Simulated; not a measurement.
# Rb3CeF6, a composed functional: a self-consistent calculation at fixed positions

Program: an electronic-structure code (development build), plane waves with its own PAW datasets. The cell is a known structure type with other elements put in, at an estimated volume. It was generated, and needn't be a real material.

## Input

Lengths are in Å, energies in eV and positions fractional. Keys for the starting density, mixing and convergence are left out.

```yaml
crystal:
  lattice:
    - [0.0, 4.93191, 4.93191]
    - [4.93191, 0.0, 4.93191]
    - [4.93191, 4.93191, 0.0]
  atoms:
    - { symbol: Rb, position: [0.5, 0.5, 0.5] }
    - { symbol: Rb, position: [0.25, 0.25, 0.25] }
    - { symbol: Rb, position: [0.75, 0.75, 0.75] }
    - { symbol: Ce, position: [0.0, 0.0, 0.0] }
    - { symbol: F, position: [0.8, 0.2, 0.2] }
    - { symbol: F, position: [0.2, 0.8, 0.2] }
    - { symbol: F, position: [0.2, 0.8, 0.8] }
    - { symbol: F, position: [0.8, 0.2, 0.8] }
    - { symbol: F, position: [0.2, 0.2, 0.8] }
    - { symbol: F, position: [0.8, 0.8, 0.2] }
kpoints:
  mp_grid: { grid: [3, 3, 3], shift: [0.0, 0.0, 0.0] }
magnetization:
  spin_polarized: false
scf:
  occupations: { method: cold, width: 0.0893 }
  lower_state_search: "off"
hamiltonian:
  pseudopotentials: { kind: paw }
  xc: { exchange: rpw86, correlation: lda }
basis:
  ecutwfc: 420
```

## Result

- Free energy: -21695.8695 eV per cell, -2169.5870 eV per atom (its zero depends on the PAW datasets)
- Energy extrapolated to zero smearing: -21695.8652 eV per cell
- Valence electrons: 81
- k-points at the start of the run: 4
- Spin: not polarised

Electrons near each atom are the smooth valence density's integral over a sphere (radii in Å: Rb 1.40, Ce 1.40, F 0.96). The spheres may overlap, only waves up to 11 Å⁻¹ are summed, and the values aren't ionic charges.

| Atom | Electrons |
|---|---|
| Rb 1 | 7.43 |
| Rb 2 | 7.41 |
| Rb 3 | 7.41 |
| Ce 4 | 10.59 |
| F 5 | 6.79 |
| F 6 | 6.79 |
| F 7 | 6.79 |
| F 8 | 6.79 |
| F 9 | 6.79 |
| F 10 | 6.79 |

Long-wave Fourier components of the smooth valence density, as its integral over the cell times exp(-iG·r), in electrons:

| h k l | d, Å | Re | Im |
|---|---|---|---|
| 0 0 1 | 5.695 | 14.2 | 0.00 |
| 0 1 0 | 5.695 | 14.2 | 0.00 |
| 1 0 0 | 5.695 | 14.2 | 0.00 |
| 1 1 1 | 5.695 | 14.2 | 0.00 |
| 0 1 1 | 4.932 | 17.3 | 0.00 |
| 1 0 1 | 4.932 | 17.3 | 0.00 |
| 1 1 0 | 4.932 | 17.3 | 0.00 |
| 0 1 -1 | 3.487 | 13.2 | 0.00 |
| 1 0 -1 | 3.487 | 13.2 | 0.00 |
| 1 1 2 | 3.487 | 13.2 | 0.00 |
| 1 2 1 | 3.487 | 13.2 | 0.00 |
| 1 -1 0 | 3.487 | 13.2 | 0.00 |
| 2 1 1 | 3.487 | 13.2 | 0.00 |
| 0 1 2 | 2.974 | -1.65 | 0.00 |

This state isn't known to be the ground state.
